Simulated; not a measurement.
# Ru2Se6, r2SCAN: a self-consistent calculation at fixed positions

Program: an electronic-structure code (development build), plane waves with its own PAW datasets. The cell is a known structure type with other elements put in, then strained and with its atoms displaced. It was generated, and needn't be a real material.

## Input

Lengths are in Å, energies in eV and positions fractional. Keys for the starting density, mixing and convergence are left out.

```yaml
crystal:
  lattice:
    - [-0.031829, -3.593646, 5.340728]
    - [2.936038, -2.08393, -5.362352]
    - [4.044385, 2.132403, 5.353431]
  atoms:
    - { symbol: Ru, position: [0.004199, 0.025132, 0.008901] }
    - { symbol: Ru, position: [0.511264, 0.506989, 0.504605] }
    - { symbol: Se, position: [0.358406, 0.886677, 0.762039] }
    - { symbol: Se, position: [0.115208, 0.253186, 0.735101] }
    - { symbol: Se, position: [0.752147, 0.611357, 0.789424] }
    - { symbol: Se, position: [0.620338, 0.149121, 0.238243] }
    - { symbol: Se, position: [0.898813, 0.756995, 0.250535] }
    - { symbol: Se, position: [0.281746, 0.405906, 0.228476] }
kpoints:
  mp_grid: { grid: [4, 4, 3], shift: [0.5, 0.0, 0.0] }
magnetization:
  spin_polarized: false
scf:
  occupations: { method: fermi_dirac }
  lower_state_search: "off"
hamiltonian:
  pseudopotentials: { kind: paw }
  xc: r2scan
basis:
  ecutwfc: 500
```

## Result

- Free energy: -44648.1363 eV per cell, -5581.0170 eV per atom (its zero depends on the PAW datasets)
- Energy extrapolated to zero smearing: -44647.9941 eV per cell
- Valence electrons: 128
- k-points at the start of the run: 24
- Spin: not polarised

Electrons near each atom are the smooth valence density's integral over a sphere (radii in Å: Ru 1.40, Se 1.40). The spheres may overlap, only waves up to 11 Å⁻¹ are summed, and the values aren't ionic charges.

| Atom | Electrons |
|---|---|
| Ru 1 | 15.09 |
| Ru 2 | 15.01 |
| Se 3 | 14.82 |
| Se 4 | 14.81 |
| Se 5 | 14.78 |
| Se 6 | 14.88 |
| Se 7 | 14.78 |
| Se 8 | 14.81 |

Long-wave Fourier components of the smooth valence density, as its integral over the cell times exp(-iG·r), in electrons:

| h k l | d, Å | Re | Im |
|---|---|---|---|
| 0 0 1 | 5.956 | 6.14 | -0.74 |
| 1 -1 1 | 5.352 | -0.74 | -1.92 |
| 1 0 0 | 5.297 | 0.21 | -1.34 |
| 0 1 0 | 5.287 | -3.21 | -2.42 |
| 1 -1 0 | 4.741 | 34.1 | -4.59 |
| 0 1 -1 | 4.737 | 31.2 | -1.71 |
| 1 0 1 | 4.689 | 32.9 | 3.16 |
| 1 -1 2 | 3.498 | 23.3 | 3.76 |
| 1 0 -1 | 3.488 | 10.2 | -1.15 |
| 0 1 1 | 3.463 | 11.5 | 1.05 |
| 1 -2 1 | 3.229 | -18.9 | -3.31 |
| 2 -1 1 | 3.218 | -13.3 | -1.58 |
| 1 1 0 | 3.188 | -3.84 | -0.13 |
| 0 1 -2 | 3.019 | 10.7 | 1.77 |

This state isn't known to be the ground state.
